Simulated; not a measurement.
# Sr2CuO3, a composed functional: a self-consistent calculation at fixed positions

Program: an electronic-structure code (development build), plane waves with its own PAW datasets. The cell is a known structure type with other elements put in, then strained and with its atoms displaced. It was generated, and needn't be a real material.

## Input

Lengths are in Å, energies in eV and positions fractional. Keys for the starting density, mixing and convergence are left out.

```yaml
crystal:
  lattice:
    - [0.068632, 0.084099, 3.271543]
    - [-0.098854, -3.83871, -0.097518]
    - [6.404719, 2.037384, -1.45814]
  atoms:
    - { symbol: Sr, position: [0.632746, 0.155569, 0.301347] }
    - { symbol: Sr, position: [0.362508, 0.859465, 0.707915] }
    - { symbol: Cu, position: [0.996975, 0.478369, 0.993729], spin: 1.0 }
    - { symbol: O, position: [0.849068, 0.323561, 0.681858] }
    - { symbol: O, position: [0.150842, 0.65494, 0.320893] }
    - { symbol: O, position: [0.001431, 0.986685, 0.996889] }
kpoints:
  mp_grid: { grid: [6, 5, 3], shift: [0, 0, 0] }
magnetization:
  spin_polarized: true
scf:
  occupations: { method: fermi_dirac }
hamiltonian:
  pseudopotentials: { kind: paw }
  xc:
    exchange: pbe
    correlation: pbe
    exx: { coeff: 0.458, omega: 0.192 }
basis:
  ecutwfc: 420
```

## Result

- Free energy: -15427.6881 eV per cell, -2571.2813 eV per atom (its zero depends on the PAW datasets)
- Energy extrapolated to zero smearing: -15427.6881 eV per cell
- Valence electrons: 57
- k-points at the start of the run: 46
- Spin: collinear
- Total spin moment of the cell: about 1.0 μB

Electrons near each atom are the smooth valence density's integral over a sphere (radii in Å: Sr 1.40, Cu 1.40, O 0.95). The spheres may overlap, only waves up to 11 Å⁻¹ are summed, and the values aren't ionic charges. The spin moments are the program's own, from other spheres that don't overlap.

| Atom | Electrons | Spin moment, μB |
|---|---|---|
| Sr 1 | 8.21 | 0.00 |
| Sr 2 | 8.23 | 0.00 |
| Cu 3 | 18.96 | 0.78 |
| O 4 | 5.76 | 0.09 |
| O 5 | 5.74 | 0.08 |
| O 6 | 5.82 | 0.09 |

Long-wave Fourier components of the smooth valence density, as its integral over the cell times exp(-iG·r), in electrons:

| h k l | d, Å | Re | Im |
|---|---|---|---|
| 0 0 1 | 6.380 | 13.7 | 0.98 |
| 0 1 -1 | 3.720 | -9.29 | -1.76 |
| 0 1 0 | 3.621 | -8.55 | -2.33 |
| 1 0 0 | 3.195 | 18.6 | 0.14 |
| 0 0 2 | 3.190 | 4.82 | 1.96 |
| 1 0 -1 | 3.135 | 18.9 | -0.62 |
| 0 1 -2 | 2.919 | -9.19 | 0.06 |
| 0 1 1 | 2.780 | -8.58 | -0.86 |
| 1 0 1 | 2.641 | 16.7 | 0.81 |
| 1 -1 0 | 2.549 | -24.8 | 1.27 |
| 1 0 -2 | 2.543 | 16.5 | -0.61 |
| 1 1 -1 | 2.427 | -23.7 | -1.87 |
| 1 -1 1 | 2.420 | -4.99 | 0.56 |
| 1 -1 -1 | 2.317 | -2.73 | 1.55 |

This state isn't known to be the ground state.
